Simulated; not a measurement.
# Ge4Ni2Tb2, PBE: a self-consistent calculation at fixed positions

Program: an electronic-structure code (development build), plane waves with its own PAW datasets. The cell matches entry 1539635 of the Crystallography Open Database, at 1.016 times its volume per atom.

## Input

Lengths are in Å, energies in eV and positions fractional. Keys for the starting density, mixing and convergence are left out.

```yaml
crystal:
  lattice:
    - [4.140246, 0.0, 0.0]
    - [2.070123, -8.243795, 0.0]
    - [0.0, 0.0, -4.06283]
  atoms:
    - { symbol: Ge, position: [0.4508, 0.0984, 0.75] }
    - { symbol: Ge, position: [0.5492, 0.9016, 0.25] }
    - { symbol: Ge, position: [0.7482, 0.5036, 0.75] }
    - { symbol: Ge, position: [0.2518, 0.4964, 0.25] }
    - { symbol: Ni, position: [0.3167, 0.3666, 0.75] }
    - { symbol: Ni, position: [0.6833, 0.6334, 0.25] }
    - { symbol: Tb, position: [0.105, 0.79, 0.75] }
    - { symbol: Tb, position: [0.895, 0.21, 0.25] }
kpoints:
  mp_grid: { grid: [5, 3, 5], shift: [0.5, 0.0, 0.0] }
magnetization:
  spin_polarized: false
scf:
  occupations: { method: fermi_dirac, width: 0.0264 }
  lower_state_search: "off"
hamiltonian:
  pseudopotentials: { kind: paw }
  xc: pbe
basis:
  ecutwfc: 420
```

## Result

- Free energy: -48741.1387 eV per cell, -6092.6423 eV per atom (its zero depends on the PAW datasets)
- Energy extrapolated to zero smearing: -48741.0995 eV per cell
- Valence electrons: 130
- k-points at the start of the run: 24
- Spin: not polarised

Electrons near each atom are the smooth valence density's integral over a sphere (radii in Å: Ge 1.40, Ni 1.38, Tb 1.40). The spheres may overlap, only waves up to 11 Å⁻¹ are summed, and the values aren't ionic charges.

| Atom | Electrons |
|---|---|
| Ge 1 | 13.16 |
| Ge 2 | 13.16 |
| Ge 3 | 13.27 |
| Ge 4 | 13.27 |
| Ni 5 | 18.19 |
| Ni 6 | 18.19 |
| Tb 7 | 16.97 |
| Tb 8 | 16.97 |

Long-wave Fourier components of the smooth valence density, as its integral over the cell times exp(-iG·r), in electrons:

| h k l | d, Å | Re | Im |
|---|---|---|---|
| 0 1 0 | 8.244 | -19.2 | 0.00 |
| 0 2 0 | 4.122 | 1.62 | 0.00 |
| 1 0 0 | 4.016 | -11.8 | 0.00 |
| 1 1 0 | 4.016 | -11.7 | 0.00 |
| 0 1 1 | 3.644 | 8.29 | 0.00 |
| 0 1 -1 | 3.644 | -8.29 | 0.00 |
| 1 2 0 | 3.307 | 5.73 | 0.00 |
| 1 -1 0 | 3.307 | 5.72 | 0.00 |
| 0 2 1 | 2.893 | -18.7 | 0.00 |
| 0 2 -1 | 2.893 | 18.7 | 0.00 |
| 1 0 1 | 2.856 | 24.9 | 0.00 |
| 1 0 -1 | 2.856 | -24.9 | 0.00 |
| 1 1 1 | 2.856 | -24.9 | 0.00 |
| 1 1 -1 | 2.856 | 24.9 | 0.00 |

This state isn't known to be the ground state.
